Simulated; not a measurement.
# CuO2Cr, Hartree-Fock: a self-consistent calculation at fixed positions

Program: an electronic-structure code (development build), plane waves with its own PAW datasets. The cell is strained, with displaced atoms. It was generated, and needn't be a real material.

## Input

Lengths are in Å, energies in eV and positions fractional. Keys for the starting density, mixing and convergence are left out.

```yaml
crystal:
  lattice:
    - [2.974898, -0.000205, 0.002736]
    - [-1.487627, 2.571347, -0.002491]
    - [0.005363, -1.716646, 5.683248]
  atoms:
    - { symbol: Cu, position: [0.017252, 0.927513, 0.952447], spin: 1.0 }
    - { symbol: O, position: [0.166853, 0.213543, 0.309081] }
    - { symbol: O, position: [0.887234, 0.722976, 0.687178] }
    - { symbol: Cr, position: [0.520145, 0.014679, 0.498455], spin: -3.0 }
kpoints:
  mp_grid: { grid: [4, 4, 2], shift: [0, 0, 0] }
magnetization:
  spin_polarized: true
scf:
  occupations: { method: fermi_dirac, width: 0.058 }
hamiltonian:
  pseudopotentials: { kind: paw }
  xc: hf
basis:
  ecutwfc: 420
```

## Result

The hybrid ran on the mesh above. Its free energy and density were then corrected to a 7×7×3 mesh, by adding the change that a PBE run showed between the two meshes.

- Free energy: -11054.3723 eV per cell, -2763.5931 eV per atom (its zero depends on the PAW datasets)
- Valence electrons: 45
- k-points at the start of the run: 20
- Spin: collinear
- Total spin moment of the cell: about -3.0 μB

Electrons near each atom are the smooth valence density's integral over a sphere (radii in Å: Cu 1.40, O 0.95, Cr 1.40). The spheres may overlap, only waves up to 11 Å⁻¹ are summed, and the values aren't ionic charges. The spin moments are the program's own, from other spheres that don't overlap.

| Atom | Electrons | Spin moment, μB |
|---|---|---|
| Cu 1 | 20.05 | 0.00 |
| O 2 | 5.90 | 0.01 |
| O 3 | 6.27 | 0.00 |
| Cr 4 | 13.82 | -2.46 |

Long-wave Fourier components of the smooth valence density, as its integral over the cell times exp(-iG·r), in electrons:

| h k l | d, Å | Re | Im |
|---|---|---|---|
| 0 0 1 | 5.683 | 0.44 | 4.93 |
| 0 0 2 | 2.841 | 14.3 | 8.16 |
| 1 0 0 | 2.546 | 10.5 | -1.29 |
| 1 -1 0 | 2.546 | 9.28 | -9.30 |
| 0 1 -1 | 2.543 | 12.6 | 4.34 |
| 1 -1 1 | 2.466 | 22.8 | -4.42 |
| 1 0 -1 | 2.464 | 23.8 | -7.04 |
| 0 1 0 | 2.461 | 20.0 | 5.19 |
| 1 0 1 | 2.205 | 12.8 | 2.59 |
| 0 1 -2 | 2.202 | 14.5 | -3.50 |
| 1 -1 -1 | 2.202 | 9.64 | -7.48 |
| 1 -1 2 | 2.057 | -0.95 | 2.70 |
| 1 0 -2 | 2.054 | -4.00 | -5.48 |
| 0 1 1 | 2.052 | -3.96 | 7.39 |

This state isn't known to be the ground state. A hybrid can settle in a wrong state on a partly filled d or f shell, so these values are doubtful.
